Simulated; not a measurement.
# Ca4Sb4Pt4, PBE: a self-consistent calculation at fixed positions

Program: an electronic-structure code (development build), plane waves with its own PAW datasets. The cell is a known structure type with other elements put in, at an estimated volume. It was generated, and needn't be a real material.

## Input

Lengths are in Å, energies in eV and positions fractional. Keys for the starting density, mixing and convergence are left out.

```yaml
crystal:
  lattice:
    - [7.657131, 0.0, 0.0]
    - [0.0, 4.720689, 0.0]
    - [0.0, 0.0, 8.095199]
  atoms:
    - { symbol: Ca, position: [0.0088, 0.25, 0.6911] }
    - { symbol: Ca, position: [0.4912, 0.75, 0.1911] }
    - { symbol: Ca, position: [0.5088, 0.25, 0.8089] }
    - { symbol: Ca, position: [0.9912, 0.75, 0.3089] }
    - { symbol: Sb, position: [0.1704, 0.25, 0.0788] }
    - { symbol: Sb, position: [0.3296, 0.75, 0.5788] }
    - { symbol: Sb, position: [0.6704, 0.25, 0.4212] }
    - { symbol: Sb, position: [0.8296, 0.75, 0.9212] }
    - { symbol: Pt, position: [0.2983, 0.25, 0.4014] }
    - { symbol: Pt, position: [0.2017, 0.75, 0.9014] }
    - { symbol: Pt, position: [0.7983, 0.25, 0.0986] }
    - { symbol: Pt, position: [0.7017, 0.75, 0.5986] }
kpoints:
  mp_grid: { grid: [3, 4, 3], shift: [0.0, 0.0, 0.0] }
magnetization:
  spin_polarized: false
scf:
  occupations: { method: fermi_dirac }
  lower_state_search: "off"
hamiltonian:
  pseudopotentials: { kind: paw }
  xc: pbe
basis:
  ecutwfc: 420
```

## Result

- Free energy: -83308.7214 eV per cell, -6942.3934 eV per atom (its zero depends on the PAW datasets)
- Energy extrapolated to zero smearing: -83308.6362 eV per cell
- Valence electrons: 172
- k-points at the start of the run: 12
- Spin: not polarised

Electrons near each atom are the smooth valence density's integral over a sphere (radii in Å: Ca 1.40, Sb 1.40, Pt 1.40). The spheres may overlap, only waves up to 11 Å⁻¹ are summed, and the values aren't ionic charges.

| Atom | Electrons |
|---|---|
| Ca 1 | 8.40 |
| Ca 2 | 8.40 |
| Ca 3 | 8.40 |
| Ca 4 | 8.40 |
| Sb 5 | 13.14 |
| Sb 6 | 13.14 |
| Sb 7 | 13.14 |
| Sb 8 | 13.14 |
| Pt 9 | 16.94 |
| Pt 10 | 16.94 |
| Pt 11 | 16.94 |
| Pt 12 | 16.94 |

Long-wave Fourier components of the smooth valence density, as its integral over the cell times exp(-iG·r), in electrons:

| h k l | d, Å | Re | Im |
|---|---|---|---|
| 1 0 1 | 5.563 | 24.6 | 0.00 |
| 1 0 -1 | 5.563 | 24.6 | 0.00 |
| 0 1 1 | 4.078 | -26.6 | 0.00 |
| 0 1 -1 | 4.078 | 26.6 | 0.00 |
| 0 0 2 | 4.048 | 21.1 | 0.00 |
| 2 0 0 | 3.829 | -39.5 | 0.00 |
| 1 1 1 | 3.599 | 8.38 | 0.00 |
| 1 1 -1 | 3.599 | 8.38 | 0.00 |
| 1 -1 1 | 3.599 | -8.38 | 0.00 |
| 1 -1 -1 | 3.599 | -8.38 | 0.00 |
| 1 0 2 | 3.578 | 14.8 | 0.00 |
| 1 0 -2 | 3.578 | -14.8 | 0.00 |
| 2 0 1 | 3.461 | 3.01 | 0.00 |
| 2 0 -1 | 3.461 | -3.01 | 0.00 |

This state isn't known to be the ground state.
